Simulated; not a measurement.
# Br6Ti2Cs2, r2SCAN: a self-consistent calculation at fixed positions

Program: an electronic-structure code (development build), plane waves with its own PAW datasets. The cell is disordered. It was generated, and needn't be a real material.

## Input

Lengths are in Å, energies in eV and positions fractional. Keys for the starting density, mixing and convergence are left out.

```yaml
crystal:
  lattice:
    - [7.541252, -1.727951, -1.032873]
    - [-1.016348, 7.637496, 0.606333]
    - [-0.939819, 0.655706, 6.723824]
  atoms:
    - { symbol: Br, position: [0.579052, 0.789293, 0.719898] }
    - { symbol: Br, position: [0.424648, 0.456247, 0.529885] }
    - { symbol: Br, position: [0.574707, 0.832796, 0.283188] }
    - { symbol: Br, position: [0.023613, 0.186634, 0.412561] }
    - { symbol: Br, position: [0.22303, 0.988944, 0.794703] }
    - { symbol: Br, position: [0.817924, 0.349148, 0.55799] }
    - { symbol: Ti, position: [0.655176, 0.158475, 0.935197] }
    - { symbol: Ti, position: [0.413556, 0.079258, 0.433328] }
    - { symbol: Cs, position: [0.947015, 0.725013, 0.164097] }
    - { symbol: Cs, position: [0.238566, 0.408242, 0.975018] }
kpoints:
  mp_grid: { grid: [3, 3, 3], shift: [0.5, 0.5, 0.5] }
magnetization:
  spin_polarized: false
scf:
  occupations: { method: gaussian, width: 0.0404 }
  lower_state_search: "off"
hamiltonian:
  pseudopotentials: { kind: paw }
  xc: r2scan
basis:
  ecutwfc: 500
```

## Result

- Free energy: -33142.3840 eV per cell, -3314.2384 eV per atom (its zero depends on the PAW datasets)
- Energy extrapolated to zero smearing: -33142.3840 eV per cell
- Valence electrons: 84
- k-points at the start of the run: 14
- Spin: not polarised

Electrons near each atom are the smooth valence density's integral over a sphere (radii in Å: Br 1.40, Ti 1.40, Cs 1.40). The spheres may overlap, only waves up to 11 Å⁻¹ are summed, and the values aren't ionic charges.

| Atom | Electrons |
|---|---|
| Br 1 | 6.07 |
| Br 2 | 6.08 |
| Br 3 | 6.05 |
| Br 4 | 6.04 |
| Br 5 | 6.05 |
| Br 6 | 6.06 |
| Ti 7 | 10.24 |
| Ti 8 | 10.25 |
| Cs 9 | 6.67 |
| Cs 10 | 6.68 |

Long-wave Fourier components of the smooth valence density, as the integral over the cell of the density times exp(-iG·r), in electrons:

| h k l | d, Å | Re | Im |
|---|---|---|---|
| 0 1 0 | 7.186 | 11.6 | -11.4 |
| 1 0 0 | 7.086 | -14.5 | 0.00 |
| 0 0 1 | 6.506 | -6.84 | 1.05 |
| 1 -1 0 | 6.123 | -6.14 | 0.96 |
| 1 0 -1 | 5.482 | 5.40 | 8.57 |
| 1 -1 -1 | 5.286 | -2.49 | 4.78 |
| 0 1 1 | 5.081 | 3.75 | 3.84 |
| 0 1 -1 | 4.601 | -5.84 | 4.77 |
| 1 1 0 | 4.390 | -10.2 | 0.68 |
| 1 0 1 | 4.311 | 5.36 | -1.44 |
| 1 -1 1 | 3.928 | -4.57 | 0.03 |
| 1 1 -1 | 3.793 | -0.06 | 8.24 |
| 1 -2 0 | 3.722 | -8.59 | -18.3 |
| 2 -1 -1 | 3.710 | 3.83 | -6.70 |

This state isn't known to be the ground state.
